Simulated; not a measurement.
# Si4Ru6La2, PBEsol with spin-orbit coupling: a self-consistent calculation at fixed positions

Program: an electronic-structure code (development build), plane waves with its own PAW datasets. The cell is strained, with displaced atoms. It was generated, and needn't be a real material.

## Input

Lengths are in Å, energies in eV and positions fractional. Keys for the starting density, mixing and convergence are left out.

```yaml
crystal:
  lattice:
    - [2.85586, 4.918883, -0.000344]
    - [-2.854037, 4.91783, 0.014285]
    - [-0.018351, 0.010096, 7.12713]
  atoms:
    - { symbol: Si, position: [0.324823, 0.338711, 0.00241] }
    - { symbol: Si, position: [0.663083, 0.664566, 0.49176] }
    - { symbol: Si, position: [0.67287, 0.666298, 0.014536] }
    - { symbol: Si, position: [0.336868, 0.331611, 0.504521] }
    - { symbol: Ru, position: [0.471978, 0.530467, 0.244399] }
    - { symbol: Ru, position: [0.488393, 0.990215, 0.739333] }
    - { symbol: Ru, position: [0.01297, 0.474548, 0.245146] }
    - { symbol: Ru, position: [0.523544, 0.480072, 0.74489] }
    - { symbol: Ru, position: [0.512777, 0.005435, 0.256955] }
    - { symbol: Ru, position: [0.984967, 0.516671, 0.75573] }
    - { symbol: La, position: [0.992567, 0.009518, 0.991882] }
    - { symbol: La, position: [0.99032, 0.016281, 0.505319] }
kpoints:
  mp_grid: { grid: [4, 4, 3], shift: [0.5, 0.5, 0.0] }
magnetization:
  noncollinear: true
  spin_orbit: true
scf:
  occupations: { method: fermi_dirac }
hamiltonian:
  pseudopotentials: { kind: paw_fr }
  xc: pbesol
basis:
  ecutwfc: 420
```

## Result

- Free energy: -49734.7766 eV per cell, -4144.5647 eV per atom (its zero depends on the PAW datasets)
- Energy extrapolated to zero smearing: -49734.6045 eV per cell
- Valence electrons: 134
- k-points at the start of the run: 24
- Spin: spinor wavefunctions, with every site's spin moment under 0.01 μB

Electrons near each atom are the smooth valence density's integral over a sphere (radii in Å: Si 1.40, Ru 1.40, La 1.40). The spheres may overlap, only waves up to 11 Å⁻¹ are summed, and the values aren't ionic charges.

| Atom | Electrons |
|---|---|
| Si 1 | 3.98 |
| Si 2 | 4.06 |
| Si 3 | 4.03 |
| Si 4 | 4.01 |
| Ru 5 | 15.45 |
| Ru 6 | 15.37 |
| Ru 7 | 15.47 |
| Ru 8 | 15.39 |
| Ru 9 | 15.44 |
| Ru 10 | 15.39 |
| La 11 | 8.23 |
| La 12 | 8.24 |

Long-wave Fourier components of the smooth valence density, as its integral over the cell times exp(-iG·r), in electrons:

| h k l | d, Å | Re | Im |
|---|---|---|---|
| 0 0 1 | 7.127 | -0.62 | 0.31 |
| 1 0 0 | 4.939 | -16.3 | 0.68 |
| 0 1 0 | 4.937 | -16.3 | -0.68 |
| 1 1 0 | 4.918 | -16.5 | -2.07 |
| 0 1 1 | 4.070 | -2.44 | 0.81 |
| 1 0 -1 | 4.065 | 6.28 | -0.79 |
| 1 0 1 | 4.054 | -1.55 | 0.36 |
| 1 1 1 | 4.053 | 2.12 | 0.91 |
| 0 1 -1 | 4.048 | -2.01 | 0.00 |
| 1 1 -1 | 4.043 | -1.36 | -0.41 |
| 0 0 2 | 3.563 | -49.6 | -2.04 |
| 0 1 2 | 2.898 | 23.8 | -0.02 |
| 1 0 -2 | 2.894 | 24.2 | -1.59 |
| 1 1 2 | 2.890 | 23.5 | 0.26 |

This state isn't known to be the ground state.
